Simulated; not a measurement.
# NiN6C6H3, a composed functional: a self-consistent calculation at fixed positions

Program: an electronic-structure code (development build), plane waves with its own PAW datasets. The cell is a known structure type with other elements put in, at an estimated volume. It was generated, and needn't be a real material.

## Input

Lengths are in Å, energies in eV and positions fractional. Keys for the starting density, mixing and convergence are left out.

```yaml
crystal:
  lattice:
    - [6.383611, 0.0, 0.0]
    - [-3.191806, 5.528371, 0.0]
    - [0.0, 0.0, 5.693572]
  atoms:
    - { symbol: Ni, position: [0.0, 0.0, 0.0] }
    - { symbol: "N", position: [0.37647, 0.0, 0.32137] }
    - { symbol: "N", position: [0.0, 0.37647, 0.32137] }
    - { symbol: "N", position: [0.62353, 0.62353, 0.32137] }
    - { symbol: "N", position: [0.0, 0.62353, 0.67863] }
    - { symbol: "N", position: [0.62353, 0.0, 0.67863] }
    - { symbol: "N", position: [0.37647, 0.37647, 0.67863] }
    - { symbol: C, position: [0.23758, 0.0, 0.19419] }
    - { symbol: C, position: [0.0, 0.23758, 0.19419] }
    - { symbol: C, position: [0.76242, 0.76242, 0.19419] }
    - { symbol: C, position: [0.0, 0.76242, 0.80581] }
    - { symbol: C, position: [0.76242, 0.0, 0.80581] }
    - { symbol: C, position: [0.23758, 0.23758, 0.80581] }
    - { symbol: H, position: [0.5, 0.0, 0.5] }
    - { symbol: H, position: [0.0, 0.5, 0.5] }
    - { symbol: H, position: [0.5, 0.5, 0.5] }
kpoints:
  mp_grid: { grid: [3, 3, 3], shift: [0.0, 0.0, 0.0] }
magnetization:
  spin_polarized: false
scf:
  occupations: { method: fermi_dirac }
  lower_state_search: "off"
hamiltonian:
  pseudopotentials: { kind: paw }
  xc: { exchange: b88, correlation: lyp }
basis:
  ecutwfc: 420
```

## Result

- Free energy: -9712.2905 eV per cell, -607.0182 eV per atom (its zero depends on the PAW datasets)
- Energy extrapolated to zero smearing: -9712.1860 eV per cell
- Valence electrons: 75
- k-points at the start of the run: 7
- Spin: not polarised

Electrons near each atom are the smooth valence density's integral over a sphere (radii in Å: Ni 1.38, N 1.02, C 1.06, H 0.66). The spheres may overlap, only waves up to 11 Å⁻¹ are summed, and the values aren't ionic charges.

| Atom | Electrons |
|---|---|
| Ni 1 | 19.31 |
| N 2 | 5.43 |
| N 3 | 5.43 |
| N 4 | 5.43 |
| N 5 | 5.43 |
| N 6 | 5.43 |
| N 7 | 5.43 |
| C 8 | 4.71 |
| C 9 | 4.71 |
| C 10 | 4.71 |
| C 11 | 4.71 |
| C 12 | 4.71 |
| C 13 | 4.71 |
| H 14 | 0.69 |
| H 15 | 0.69 |
| H 16 | 0.69 |

Long-wave Fourier components of the smooth valence density, as its integral over the cell times exp(-iG·r), in electrons:

| h k l | d, Å | Re | Im |
|---|---|---|---|
| 0 0 1 | 5.694 | 9.34 | 0.00 |
| 0 1 0 | 5.528 | 19.4 | 0.00 |
| 1 0 0 | 5.528 | 19.4 | 0.00 |
| 1 -1 0 | 5.528 | 19.4 | 0.00 |
| 0 1 1 | 3.966 | 19.4 | 0.00 |
| 0 1 -1 | 3.966 | 19.4 | 0.00 |
| 1 0 1 | 3.966 | 19.4 | 0.00 |
| 1 0 -1 | 3.966 | 19.4 | 0.00 |
| 1 -1 1 | 3.966 | 19.4 | 0.00 |
| 1 -1 -1 | 3.966 | 19.4 | 0.00 |
| 1 -2 0 | 3.192 | -0.49 | 0.00 |
| 1 1 0 | 3.192 | -0.49 | 0.00 |
| 2 -1 0 | 3.192 | -0.49 | 0.00 |
| 0 0 2 | 2.847 | -7.17 | 0.00 |

This state isn't known to be the ground state.
